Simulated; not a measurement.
# ReZnSr2O6, PBEsol +U with spin-orbit coupling: a self-consistent calculation at fixed positions

Program: an electronic-structure code (development build), plane waves with its own PAW datasets. The cell is a known structure type with other elements put in, at an estimated volume. It was generated, and needn't be a real material.

## Input

Lengths are in Å, energies in eV and positions fractional. Keys for the starting density, mixing and convergence are left out.

```yaml
crystal:
  lattice:
    - [0.0, 4.01049044, 4.01049044]
    - [4.01049044, 0.0, 4.01049044]
    - [4.01049044, 4.01049044, 0.0]
  atoms:
    - { symbol: Re, position: [0.0, 0.0, 0.0] }
    - { symbol: Zn, position: [0.5, 0.5, 0.5] }
    - { symbol: Sr, position: [0.25, 0.25, 0.25] }
    - { symbol: Sr, position: [0.75, 0.75, 0.75] }
    - { symbol: O, position: [0.764306827, 0.235693173, 0.235693173] }
    - { symbol: O, position: [0.235693173, 0.764306827, 0.764306827] }
    - { symbol: O, position: [0.235693173, 0.764306827, 0.235693173] }
    - { symbol: O, position: [0.764306827, 0.235693173, 0.764306827] }
    - { symbol: O, position: [0.235693173, 0.235693173, 0.764306827] }
    - { symbol: O, position: [0.764306827, 0.764306827, 0.235693173] }
kpoints:
  mp_grid: { grid: [4, 4, 4], shift: [0.0, 0.0, 0.0] }
magnetization:
  noncollinear: true
  spin_orbit: true
scf:
  occupations: { method: fermi_dirac }
hamiltonian:
  pseudopotentials: { kind: paw_fr }
  xc: pbesol
  hubbard:
    projectors: all-electron-ortho-atomic
    sites: [{ species: Re, l: d, u: 4.17, j: 0.33 }]
basis:
  ecutwfc: 420
```

## Result

- Free energy: -24397.4622 eV per cell, -2439.7462 eV per atom (its zero depends on the PAW datasets)
- Energy extrapolated to zero smearing: -24397.3936 eV per cell
- Valence electrons: 83
- k-points at the start of the run: 36 (the crystal's symmetry wasn't imposed)
- Spin: spinor wavefunctions, with every site's spin moment under 0.01 μB

Electrons near each atom are the smooth valence density's integral over a sphere (radii in Å: Re 1.40, Zn 1.40, Sr 1.40, O 0.95). The spheres may overlap, only waves up to 11 Å⁻¹ are summed, and the values aren't ionic charges.

| Atom | Electrons |
|---|---|
| Re 1 | 14.99 |
| Zn 2 | 11.46 |
| Sr 3 | 7.97 |
| Sr 4 | 7.97 |
| O 5 | 5.73 |
| O 6 | 5.73 |
| O 7 | 5.73 |
| O 8 | 5.73 |
| O 9 | 5.73 |
| O 10 | 5.73 |

Eigenvalues of the Hubbard occupation matrices (spin and orbital together):

- Re 1 5d: 0.39 0.39 0.41 0.41 0.42 0.42 0.48 0.48 0.69 0.69

Long-wave Fourier components of the smooth valence density, as its integral over the cell times exp(-iG·r), in electrons:

| h k l | d, Å | Re | Im |
|---|---|---|---|
| 0 0 1 | 4.631 | 3.97 | 0.00 |
| 0 1 0 | 4.631 | 3.97 | 0.00 |
| 1 0 0 | 4.631 | 3.97 | 0.00 |
| 1 1 1 | 4.631 | 3.97 | 0.00 |
| 0 1 1 | 4.011 | 17.9 | 0.00 |
| 1 0 1 | 4.011 | 18.0 | 0.00 |
| 1 1 0 | 4.011 | 17.9 | 0.00 |
| 0 1 -1 | 2.836 | 15.9 | 0.00 |
| 1 0 -1 | 2.836 | 15.9 | 0.00 |
| 1 1 2 | 2.836 | 15.9 | 0.00 |
| 1 2 1 | 2.836 | 15.9 | 0.00 |
| 1 -1 0 | 2.836 | 15.9 | 0.00 |
| 2 1 1 | 2.836 | 15.9 | 0.00 |
| 0 1 2 | 2.418 | -1.91 | 0.00 |

A later search on this cell and these settings reached a state 24 meV per atom lower, so the state above isn't the ground state.
